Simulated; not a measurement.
# RuCu2Se10K2, r2SCAN: a self-consistent calculation at fixed positions

Program: an electronic-structure code (development build), plane waves with its own PAW datasets. The cell is a crystal's, with a point defect. It was generated, and needn't be a real material.

## Input

Lengths are in Å, energies in eV and positions fractional. Keys for the starting density, mixing and convergence are left out.

```yaml
crystal:
  lattice:
    - [5.992021, -0.251325, 0.089389]
    - [-0.297254, 7.028726, 0.051254]
    - [-1.731768, 0.138973, 8.326772]
  atoms:
    - { symbol: Ru, position: [0.489689, 0.019898, 0.483269] }
    - { symbol: Cu, position: [0.124826, 0.242106, 0.610297] }
    - { symbol: Cu, position: [0.882004, 0.746244, 0.389447] }
    - { symbol: Se, position: [0.735434, 0.25777, 0.634097] }
    - { symbol: Se, position: [0.267727, 0.768708, 0.345012] }
    - { symbol: Se, position: [0.714254, 0.269425, 0.907212] }
    - { symbol: Se, position: [0.281897, 0.754512, 0.091796] }
    - { symbol: Se, position: [0.046303, 0.75859, 0.659652] }
    - { symbol: Se, position: [0.964836, 0.255401, 0.346041] }
    - { symbol: Se, position: [0.318045, 0.003754, 0.72605] }
    - { symbol: Se, position: [0.692999, 0.466917, 0.280761] }
    - { symbol: Se, position: [0.682672, 0.02861, 0.269953] }
    - { symbol: Se, position: [0.307566, 0.509024, 0.704114] }
    - { symbol: K, position: [0.22939, 0.240644, 0.036422] }
    - { symbol: K, position: [0.724414, 0.736054, 0.953944] }
kpoints:
  mp_grid: { grid: [3, 3, 2], shift: [0.5, 0.0, 0.5] }
magnetization:
  spin_polarized: false
scf:
  occupations: { method: fermi_dirac }
  lower_state_search: "off"
hamiltonian:
  pseudopotentials: { kind: paw }
  xc: r2scan
basis:
  ecutwfc: 500
```

## Result

- Free energy: -77022.3777 eV per cell, -5134.8252 eV per atom (its zero depends on the PAW datasets)
- Energy extrapolated to zero smearing: -77022.2591 eV per cell
- Valence electrons: 232
- k-points at the start of the run: 9
- Spin: not polarised

Electrons near each atom are the smooth valence density's integral over a sphere (radii in Å: Ru 1.40, Cu 1.40, Se 1.40, K 1.40). The spheres may overlap, only waves up to 11 Å⁻¹ are summed, and the values aren't ionic charges.

| Atom | Electrons |
|---|---|
| Ru 1 | 15.34 |
| Cu 2 | 19.16 |
| Cu 3 | 18.74 |
| Se 4 | 15.18 |
| Se 5 | 15.36 |
| Se 6 | 15.01 |
| Se 7 | 15.19 |
| Se 8 | 15.18 |
| Se 9 | 15.34 |
| Se 10 | 15.30 |
| Se 11 | 15.12 |
| Se 12 | 15.33 |
| Se 13 | 15.11 |
| K 14 | 7.84 |
| K 15 | 7.85 |

Long-wave Fourier components of the smooth valence density, as its integral over the cell times exp(-iG·r), in electrons:

| h k l | d, Å | Re | Im |
|---|---|---|---|
| 0 0 1 | 8.351 | -48.3 | -2.31 |
| 0 1 0 | 7.009 | 14.4 | -6.96 |
| 1 0 0 | 5.871 | 7.97 | -2.43 |
| 0 1 1 | 5.413 | 13.7 | 1.57 |
| 0 1 -1 | 5.326 | -39.1 | 6.88 |
| 1 0 -1 | 5.292 | -51.1 | 0.76 |
| 1 -1 0 | 4.688 | -41.4 | -8.85 |
| 1 0 1 | 4.428 | 10.2 | 2.14 |
| 1 -1 -1 | 4.401 | -3.09 | -5.47 |
| 1 1 0 | 4.335 | 14.0 | -5.13 |
| 0 0 2 | 4.175 | -24.1 | 0.05 |
| 1 1 -1 | 4.066 | 25.5 | -1.72 |
| 1 -1 1 | 3.833 | 11.9 | 10.3 |
| 1 0 -2 | 3.751 | 47.7 | 2.74 |

This state isn't known to be the ground state.
